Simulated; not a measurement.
# Ir6Sn5B2, a composed functional: a self-consistent calculation at fixed positions

Program: an electronic-structure code (development build), plane waves with its own PAW datasets. The cell is strained, with displaced atoms. It was generated, and needn't be a real material.

## Input

Lengths are in Å, energies in eV and positions fractional. Keys for the starting density, mixing and convergence are left out.

```yaml
crystal:
  lattice:
    - [6.46661, -0.019532, 0.003653]
    - [-3.25022, 5.610649, 0.017644]
    - [0.0031, 0.019078, 5.5143]
  atoms:
    - { symbol: Ir, position: [0.200067, 0.940227, 0.310042] }
    - { symbol: Ir, position: [0.756503, 0.755785, 0.757116] }
    - { symbol: Ir, position: [0.000485, 0.300957, 0.277352] }
    - { symbol: Ir, position: [0.2415, 0.00147, 0.747902] }
    - { symbol: Ir, position: [0.713881, 0.715196, 0.264383] }
    - { symbol: Ir, position: [0.974217, 0.235308, 0.76734] }
    - { symbol: Sn, position: [0.330457, 0.675904, 0.499226] }
    - { symbol: Sn, position: [0.677462, 0.331764, 0.519176] }
    - { symbol: Sn, position: [0.948791, 0.555429, 0.998827] }
    - { symbol: Sn, position: [0.579861, 0.97903, 0.008407] }
    - { symbol: Sn, position: [0.391704, 0.43661, 0.98866] }
    - { symbol: B, position: [0.996458, 0.981154, 0.014544] }
    - { symbol: B, position: [0.98527, 0.007261, 0.486352] }
kpoints:
  mp_grid: { grid: [3, 3, 3], shift: [0.5, 0.5, 0.0] }
magnetization:
  spin_polarized: false
scf:
  occupations: { method: fermi_dirac }
  lower_state_search: "off"
hamiltonian:
  pseudopotentials: { kind: paw }
  xc: { exchange: { rpbe: 0.71, b88: 0.29 }, correlation: lda }
basis:
  ecutwfc: 420
```

## Result

- Free energy: -103057.7311 eV per cell, -7927.5178 eV per atom (its zero depends on the PAW datasets)
- Energy extrapolated to zero smearing: -103057.6608 eV per cell
- Valence electrons: 178
- k-points at the start of the run: 14
- Spin: not polarised

Electrons near each atom are the smooth valence density's integral over a sphere (radii in Å: Ir 1.40, Sn 1.40, B 1.15). The spheres may overlap, only waves up to 11 Å⁻¹ are summed, and the values aren't ionic charges.

| Atom | Electrons |
|---|---|
| Ir 1 | 16.61 |
| Ir 2 | 16.62 |
| Ir 3 | 16.50 |
| Ir 4 | 16.45 |
| Ir 5 | 16.51 |
| Ir 6 | 16.56 |
| Sn 7 | 12.57 |
| Sn 8 | 12.47 |
| Sn 9 | 12.82 |
| Sn 10 | 12.58 |
| Sn 11 | 12.64 |
| B 12 | 3.37 |
| B 13 | 3.63 |

Long-wave Fourier components of the smooth valence density, as its integral over the cell times exp(-iG·r), in electrons:

| h k l | d, Å | Re | Im |
|---|---|---|---|
| 1 -1 0 | 5.615 | 7.63 | 2.36 |
| 0 1 0 | 5.601 | 5.70 | 7.02 |
| 1 0 0 | 5.586 | 17.1 | 5.11 |
| 0 0 1 | 5.514 | 4.46 | 2.36 |
| 0 1 1 | 3.943 | 3.46 | 7.03 |
| 1 -1 -1 | 3.939 | 3.67 | 1.46 |
| 1 0 1 | 3.933 | -1.13 | 5.03 |
| 1 -1 1 | 3.929 | 6.76 | 10.5 |
| 0 1 -1 | 3.916 | -8.75 | -8.30 |
| 1 0 -1 | 3.915 | 1.66 | 6.16 |
| 1 -2 0 | 3.242 | -15.2 | -33.2 |
| 2 -1 0 | 3.233 | -14.8 | 15.4 |
| 1 1 0 | 3.225 | -6.16 | -32.9 |
| 2 -2 0 | 2.808 | -9.17 | -2.49 |

This state isn't known to be the ground state.
